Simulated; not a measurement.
# Bi2O4BrGd, PBE: a self-consistent calculation at fixed positions

Program: an electronic-structure code (development build), plane waves with its own PAW datasets. The cell is a known structure type with other elements put in, at an estimated volume. It was generated, and needn't be a real material.

## Input

Lengths are in Å, energies in eV and positions fractional. Keys for the starting density, mixing and convergence are left out.

```yaml
crystal:
  lattice:
    - [3.917939, 0.0, 0.0]
    - [0.0, 3.917939, 0.0]
    - [0.0, 0.0, 9.019003]
  atoms:
    - { symbol: Bi, position: [0.5, 0.5, 0.7176] }
    - { symbol: Bi, position: [0.5, 0.5, 0.2824] }
    - { symbol: O, position: [0.5, 0.0, 0.843] }
    - { symbol: O, position: [0.0, 0.5, 0.843] }
    - { symbol: O, position: [0.5, 0.0, 0.157] }
    - { symbol: O, position: [0.0, 0.5, 0.157] }
    - { symbol: Br, position: [0.0, 0.0, 0.5] }
    - { symbol: Gd, position: [0.0, 0.0, 0.0] }
kpoints:
  mp_grid: { grid: [5, 5, 2], shift: [0.0, 0.0, 0.0] }
magnetization:
  spin_polarized: false
scf:
  occupations: { method: fermi_dirac }
  lower_state_search: "off"
hamiltonian:
  pseudopotentials: { kind: paw }
  xc: pbe
basis:
  ecutwfc: 420
```

## Result

- Free energy: -39176.2060 eV per cell, -4897.0257 eV per atom (its zero depends on the PAW datasets)
- Energy extrapolated to zero smearing: -39175.8545 eV per cell
- Valence electrons: 79
- k-points at the start of the run: 12
- Spin: not polarised

Electrons near each atom are the smooth valence density's integral over a sphere (radii in Å: Bi 1.40, O 0.95, Br 1.40, Gd 1.40). The spheres may overlap, only waves up to 11 Å⁻¹ are summed, and the values aren't ionic charges.

| Atom | Electrons |
|---|---|
| Bi 1 | 12.70 |
| Bi 2 | 12.70 |
| O 3 | 5.66 |
| O 4 | 5.66 |
| O 5 | 5.66 |
| O 6 | 5.66 |
| Br 7 | 6.08 |
| Gd 8 | 15.83 |

Long-wave Fourier components of the smooth valence density, as its integral over the cell times exp(-iG·r), in electrons:

| h k l | d, Å | Re | Im |
|---|---|---|---|
| 0 0 1 | 9.019 | 17.7 | 0.00 |
| 0 0 2 | 4.510 | -9.75 | 0.00 |
| 0 1 0 | 3.918 | -2.70 | 0.00 |
| 1 0 0 | 3.918 | -2.70 | 0.00 |
| 0 1 1 | 3.594 | 12.1 | 0.00 |
| 0 1 -1 | 3.594 | 12.1 | 0.00 |
| 1 0 1 | 3.594 | 12.1 | 0.00 |
| 1 0 -1 | 3.594 | 12.1 | 0.00 |
| 0 0 3 | 3.006 | -1.11 | 0.00 |
| 0 1 2 | 2.958 | 27.3 | 0.00 |
| 0 1 -2 | 2.958 | 27.3 | 0.00 |
| 1 0 2 | 2.958 | 27.3 | 0.00 |
| 1 0 -2 | 2.958 | 27.3 | 0.00 |
| 1 1 0 | 2.770 | 9.46 | 0.00 |

This state isn't known to be the ground state.
